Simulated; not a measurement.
# Tb2In2, PBE +U: a self-consistent calculation at fixed positions

Program: an electronic-structure code (development build), plane waves with its own PAW datasets. The cell is a known structure type with other elements put in, at an estimated volume. It was generated, and needn't be a real material.

## Input

Lengths are in Å, energies in eV and positions fractional. Keys for the starting density, mixing and convergence are left out.

```yaml
crystal:
  lattice:
    - [3.13201597, 3.13201597, 6.26403194]
    - [-3.13201597, 3.13201597, 0.0]
    - [3.13201597, 3.13201597, 0.0]
  atoms:
    - { symbol: Tb, position: [0.0, 0.5, 0.5], spin: 6.0 }
    - { symbol: Tb, position: [0.5, 0.0, 0.5], spin: -6.0 }
    - { symbol: In, position: [0.0, 0.0, 0.0] }
    - { symbol: In, position: [0.5, 0.5, 0.0] }
kpoints:
  mp_grid: { grid: [3, 4, 5], shift: [0.0, 0.5, 0.5] }
magnetization:
  spin_polarized: true
scf:
  occupations: { method: gaussian, width: 0.0153 }
hamiltonian:
  pseudopotentials: { kind: paw }
  xc: pbe
  hubbard:
    projectors: all-electron-ortho-atomic
    sites: [{ species: Tb, l: f, u_eff: 5.68 }]
basis:
  ecutwfc: 420
```

## Result

- Free energy: -31082.8833 eV per cell, -7770.7208 eV per atom (its zero depends on the PAW datasets)
- Energy extrapolated to zero smearing: -31082.8833 eV per cell
- Valence electrons: 64
- k-points at the start of the run: 16
- Spin: collinear
- Total spin moment of the cell: about 0.0 μB

Electrons near each atom are the smooth valence density's integral over a sphere (radii in Å: Tb 1.40, In 1.40). The spheres may overlap, only waves up to 11 Å⁻¹ are summed, and the values aren't ionic charges. The spin moments are the program's own, from other spheres that don't overlap.

| Atom | Electrons | Spin moment, μB |
|---|---|---|
| Tb 1 | 16.65 | 6.34 |
| Tb 2 | 16.65 | -6.34 |
| In 3 | 11.57 | 0.05 |
| In 4 | 11.57 | -0.05 |

Long-wave Fourier components of the smooth valence density, as its integral over the cell times exp(-iG·r), in electrons:

| h k l | d, Å | Re | Im |
|---|---|---|---|
| 0 0 1 | 3.616 | -8.49 | 0.00 |
| 1 1 0 | 3.616 | -8.48 | 0.00 |
| 1 -1 0 | 3.616 | -8.48 | 0.00 |
| 2 0 1 | 3.616 | -8.48 | 0.00 |
| 1 1 1 | 3.132 | 39.1 | 0.00 |
| 1 -1 1 | 3.132 | 39.1 | 0.00 |
| 2 0 0 | 3.132 | 39.1 | 0.00 |
| 0 2 0 | 2.215 | 28.2 | 0.00 |
| 1 1 -1 | 2.215 | 28.2 | 0.00 |
| 1 -1 -1 | 2.215 | 28.2 | 0.00 |
| 2 0 2 | 2.215 | 28.1 | 0.00 |
| 3 1 1 | 2.215 | 28.2 | 0.00 |
| 3 -1 1 | 2.215 | 28.2 | 0.00 |
| 0 2 1 | 1.889 | -5.44 | 0.00 |

This state isn't known to be the ground state. An open f shell has many self-consistent states, and a run often ends in a higher one.
